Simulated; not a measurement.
# Tm8N8, r2SCAN: a self-consistent calculation at fixed positions

Program: an electronic-structure code (development build), plane waves with its own PAW datasets. The cell is a slab in vacuum. It was generated, and needn't be a real material.

## Input

Lengths are in Å, energies in eV and positions fractional. Keys for the starting density, mixing and convergence are left out.

```yaml
crystal:
  lattice:
    - [5.850244, 0.0, 0.0]
    - [1.00335, 3.156371, 0.0]
    - [0.0, 0.0, 26.284016]
  atoms:
    - { symbol: Tm, position: [0.347391, 0.213213, 0.039939] }
    - { symbol: Tm, position: [0.793495, 0.491493, 0.096535] }
    - { symbol: Tm, position: [0.249361, 0.783503, 0.148464] }
    - { symbol: Tm, position: [0.710463, 0.086869, 0.204279] }
    - { symbol: Tm, position: [0.18143, 0.356393, 0.258557] }
    - { symbol: Tm, position: [0.629036, 0.665551, 0.312754] }
    - { symbol: Tm, position: [0.0973, 0.935055, 0.368499] }
    - { symbol: Tm, position: [0.550894, 0.227776, 0.422306] }
    - { symbol: "N", position: [0.615666, 0.575758, 0.015532] }
    - { symbol: "N", position: [0.065216, 0.874962, 0.068931] }
    - { symbol: "N", position: [0.532969, 0.127438, 0.122048] }
    - { symbol: "N", position: [0.989085, 0.441183, 0.178288] }
    - { symbol: "N", position: [0.443991, 0.72209, 0.231859] }
    - { symbol: "N", position: [0.901962, 0.003604, 0.286566] }
    - { symbol: "N", position: [0.363359, 0.283264, 0.338842] }
    - { symbol: "N", position: [0.837418, 0.581263, 0.392686] }
kpoints:
  mp_grid: { grid: [3, 6, 1], shift: [0.0, 0.5, 0.0] }
magnetization:
  spin_polarized: false
scf:
  occupations: { method: fermi_dirac, width: 0.0355 }
  lower_state_search: standard
hamiltonian:
  pseudopotentials: { kind: paw }
  xc: r2scan
basis:
  ecutwfc: 500
```

## Result

- Free energy: -106470.9729 eV per cell, -6654.4358 eV per atom (its zero depends on the PAW datasets)
- Energy extrapolated to zero smearing: -106470.7999 eV per cell
- Valence electrons: 224
- k-points at the start of the run: 9
- Spin: not polarised

Electrons near each atom are the smooth valence density's integral over a sphere (radii in Å: Tm 1.40, N 1.02). The spheres may overlap, only waves up to 11 Å⁻¹ are summed, and the values aren't ionic charges.

| Atom | Electrons |
|---|---|
| Tm 1 | 20.99 |
| Tm 2 | 21.11 |
| Tm 3 | 21.11 |
| Tm 4 | 21.10 |
| Tm 5 | 21.12 |
| Tm 6 | 21.14 |
| Tm 7 | 21.10 |
| Tm 8 | 20.96 |
| N 9 | 4.56 |
| N 10 | 4.78 |
| N 11 | 4.91 |
| N 12 | 4.90 |
| N 13 | 4.92 |
| N 14 | 4.87 |
| N 15 | 4.93 |
| N 16 | 4.82 |

Long-wave Fourier components of the smooth valence density, as its integral over the cell times exp(-iG·r), in electrons:

| h k l | d, Å | Re | Im |
|---|---|---|---|
| 0 0 1 | 26.284 | 23.5 | -158 |
| 0 0 2 | 13.142 | -30.4 | -9.31 |
| 0 0 3 | 8.761 | 18.5 | -39.5 |
| 0 0 4 | 6.571 | -23.8 | -15.6 |
| 1 0 0 | 5.575 | -19.2 | -2.38 |
| 1 0 1 | 5.454 | 0.04 | -3.58 |
| 1 0 -1 | 5.454 | -0.28 | -13.3 |
| 0 0 5 | 5.257 | 10.4 | -11.8 |
| 1 0 2 | 5.133 | -17.7 | -6.81 |
| 1 0 -2 | 5.133 | -12.7 | 2.17 |
| 1 0 3 | 4.704 | -2.19 | -0.20 |
| 1 0 -3 | 4.704 | -6.24 | -18.2 |
| 0 0 6 | 4.381 | -15.5 | -16.6 |
| 1 0 4 | 4.251 | -21.2 | -11.8 |

This state isn't known to be the ground state.
